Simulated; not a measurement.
# Si2NbAu2, r2SCAN: a self-consistent calculation at fixed positions

Program: an electronic-structure code (development build), plane waves with its own PAW datasets. The cell is a known structure type with other elements put in, at an estimated volume. It was generated, and needn't be a real material.

## Input

Lengths are in Å, energies in eV and positions fractional. Keys for the starting density, mixing and convergence are left out.

```yaml
crystal:
  lattice:
    - [0.0, 4.098903, 0.0]
    - [4.098903, 0.0, 0.0]
    - [2.049452, 2.049452, -4.724318]
  atoms:
    - { symbol: Si, position: [0.375, 0.375, 0.25] }
    - { symbol: Si, position: [0.625, 0.625, 0.75] }
    - { symbol: Nb, position: [0.0, 0.0, 0.0] }
    - { symbol: Au, position: [0.75, 0.25, 0.5] }
    - { symbol: Au, position: [0.25, 0.75, 0.5] }
kpoints:
  mp_grid: { grid: [5, 5, 4], shift: [0.0, 0.0, 0.5] }
magnetization:
  spin_polarized: false
scf:
  occupations: { method: fermi_dirac }
  lower_state_search: "off"
hamiltonian:
  pseudopotentials: { kind: paw }
  xc: r2scan
basis:
  ecutwfc: 500
```

## Result

- Free energy: -32166.8713 eV per cell, -6433.3743 eV per atom (its zero depends on the PAW datasets)
- Energy extrapolated to zero smearing: -32166.8204 eV per cell
- Valence electrons: 59
- k-points at the start of the run: 30
- Spin: not polarised

Electrons near each atom are the smooth valence density's integral over a sphere (radii in Å: Si 1.40, Nb 1.40, Au 1.40). The spheres may overlap, only waves up to 11 Å⁻¹ are summed, and the values aren't ionic charges.

| Atom | Electrons |
|---|---|
| Si 1 | 4.06 |
| Si 2 | 4.06 |
| Nb 3 | 11.05 |
| Au 4 | 18.42 |
| Au 5 | 18.42 |

Long-wave Fourier components of the smooth valence density, as its integral over the cell times exp(-iG·r), in electrons:

| h k l | d, Å | Re | Im |
|---|---|---|---|
| 0 0 1 | 4.724 | -21.0 | 0.00 |
| 1 0 0 | 3.760 | 5.82 | 0.00 |
| 0 1 0 | 3.760 | 5.82 | 0.00 |
| 0 1 1 | 3.760 | 5.82 | 0.00 |
| 1 0 1 | 3.760 | 5.82 | 0.00 |
| 1 1 1 | 2.898 | -14.3 | 0.00 |
| 1 -1 0 | 2.898 | -14.3 | 0.00 |
| 1 0 -1 | 2.497 | 6.00 | 0.00 |
| 0 1 2 | 2.497 | 6.00 | 0.00 |
| 0 1 -1 | 2.497 | 6.00 | 0.00 |
| 1 0 2 | 2.497 | 6.00 | 0.00 |
| 1 1 0 | 2.470 | 24.4 | 0.00 |
| 1 -1 -1 | 2.470 | 24.4 | 0.00 |
| 1 1 2 | 2.470 | 24.4 | 0.00 |

This state isn't known to be the ground state.
